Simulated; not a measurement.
# Cu2Te2, r2SCAN: a self-consistent calculation at fixed positions

Program: an electronic-structure code (development build), plane waves with its own PAW datasets. The cell is a known structure type with other elements put in, at an estimated volume. It was generated, and needn't be a real material.

## Input

Lengths are in Å, energies in eV and positions fractional. Keys for the starting density, mixing and convergence are left out.

```yaml
crystal:
  lattice:
    - [5.78476818, 2.89238409, 2.89238409]
    - [2.89238409, 5.78476818, 2.89238409]
    - [2.89238409, 2.89238409, 5.78476818]
  atoms:
    - { symbol: Cu, position: [0.0, 0.0, 0.0], spin: 1.0 }
    - { symbol: Cu, position: [0.5, 0.5, 0.5], spin: 1.0 }
    - { symbol: Te, position: [0.25, 0.25, 0.25] }
    - { symbol: Te, position: [0.75, 0.75, 0.75] }
kpoints:
  mp_grid: { grid: [5, 5, 5], shift: [0.0, 0.0, 0.0] }
magnetization:
  spin_polarized: true
scf:
  occupations: { method: fermi_dirac, width: 0.0424 }
hamiltonian:
  pseudopotentials: { kind: paw }
  xc: r2scan
basis:
  ecutwfc: 500
```

## Result

- Free energy: -27251.5949 eV per cell, -6812.8987 eV per atom (its zero depends on the PAW datasets)
- Energy extrapolated to zero smearing: -27251.5887 eV per cell
- Valence electrons: 70
- k-points at the start of the run: 19
- Spin: collinear, with every site's spin moment under 0.01 μB

Electrons near each atom are the smooth valence density's integral over a sphere (radii in Å: Cu 1.40, Te 1.40). The spheres may overlap, only waves up to 11 Å⁻¹ are summed, and the values aren't ionic charges.

| Atom | Electrons |
|---|---|
| Cu 1 | 18.13 |
| Cu 2 | 18.13 |
| Te 3 | 13.94 |
| Te 4 | 13.94 |

Long-wave Fourier components of the smooth valence density, as the integral over the cell of the density times exp(-iG·r), in electrons:

| h k l | d, Å | Re | Im |
|---|---|---|---|
| 0 1 1 | 3.340 | 9.99 | 0.00 |
| 1 0 1 | 3.340 | 9.99 | 0.00 |
| 1 1 0 | 3.340 | 9.99 | 0.00 |
| 2 2 2 | 3.340 | 9.97 | 0.00 |
| 1 1 2 | 2.892 | 46.6 | 0.00 |
| 1 2 1 | 2.892 | 46.6 | 0.00 |
| 2 1 1 | 2.892 | 46.6 | 0.00 |
| 3 2 3 | 2.045 | 35.6 | 0.00 |
| 2 3 3 | 2.045 | 35.6 | 0.00 |
| 3 3 2 | 2.045 | 35.6 | 0.00 |
| 0 1 -1 | 2.045 | 35.6 | 0.00 |
| 1 0 -1 | 2.045 | 35.6 | 0.00 |
| 1 -1 0 | 2.045 | 35.6 | 0.00 |
| 3 2 1 | 1.744 | 10.5 | 0.00 |

This state isn't known to be the ground state.
